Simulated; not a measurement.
# Sb2Br6, r2SCAN: a self-consistent calculation at fixed positions

Program: an electronic-structure code (development build), plane waves with its own PAW datasets. The cell is a known structure type with other elements put in, then strained and with its atoms displaced. It was generated, and needn't be a real material.

## Input

Lengths are in Å, energies in eV and positions fractional. Keys for the starting density, mixing and convergence are left out.

```yaml
crystal:
  lattice:
    - [3.398669, 5.956369, -0.154613]
    - [3.286117, -5.891262, 0.109542]
    - [2.231431, 0.162591, -6.371975]
  atoms:
    - { symbol: Sb, position: [0.17483, 0.82408, 0.502936] }
    - { symbol: Sb, position: [0.815742, 0.141611, 0.513507] }
    - { symbol: Br, position: [0.574684, 0.946829, 0.254082] }
    - { symbol: Br, position: [0.059852, 0.426541, 0.7414] }
    - { symbol: Br, position: [0.418888, 0.069862, 0.746026] }
    - { symbol: Br, position: [0.939302, 0.57829, 0.252346] }
    - { symbol: Br, position: [0.776183, 0.768488, 0.73796] }
    - { symbol: Br, position: [0.222599, 0.22286, 0.258684] }
kpoints:
  mp_grid: { grid: [3, 3, 3], shift: [0.5, 0.5, 0.0] }
magnetization:
  spin_polarized: false
scf:
  occupations: { method: fermi_dirac }
  lower_state_search: "off"
hamiltonian:
  pseudopotentials: { kind: paw }
  xc: r2scan
basis:
  ecutwfc: 500
```

## Result

- Free energy: -29759.3435 eV per cell, -3719.9179 eV per atom (its zero depends on the PAW datasets)
- Energy extrapolated to zero smearing: -29759.3435 eV per cell
- Valence electrons: 72
- k-points at the start of the run: 14
- Spin: not polarised

Electrons near each atom are the smooth valence density's integral over a sphere (radii in Å: Sb 1.40, Br 1.40). The spheres may overlap, only waves up to 11 Å⁻¹ are summed, and the values aren't ionic charges.

| Atom | Electrons |
|---|---|
| Sb 1 | 13.05 |
| Sb 2 | 12.99 |
| Br 3 | 6.19 |
| Br 4 | 6.17 |
| Br 5 | 6.17 |
| Br 6 | 6.11 |
| Br 7 | 6.17 |
| Br 8 | 6.12 |

Long-wave Fourier components of the smooth valence density, as the integral over the cell of the density times exp(-iG·r), in electrons:

| h k l | d, Å | Re | Im |
|---|---|---|---|
| 0 0 1 | 6.352 | -27.0 | 1.22 |
| 1 -1 0 | 5.919 | -16.4 | 0.06 |
| 1 0 0 | 5.565 | 12.8 | 0.10 |
| 0 1 0 | 5.550 | 15.1 | 1.07 |
| 1 0 1 | 5.060 | -12.5 | 0.20 |
| 0 1 1 | 4.903 | -13.6 | -1.14 |
| 1 -1 1 | 4.429 | 11.1 | -1.16 |
| 1 -1 -1 | 4.238 | 11.5 | -0.73 |
| 0 1 -1 | 3.704 | -10.2 | -1.43 |
| 1 0 -1 | 3.649 | -6.99 | -0.69 |
| 2 -1 0 | 3.348 | -18.4 | 0.96 |
| 1 -2 0 | 3.338 | -18.3 | 3.20 |
| 1 1 1 | 3.295 | -18.5 | -1.67 |
| 2 -1 1 | 3.268 | -0.58 | -2.64 |

This state isn't known to be the ground state.
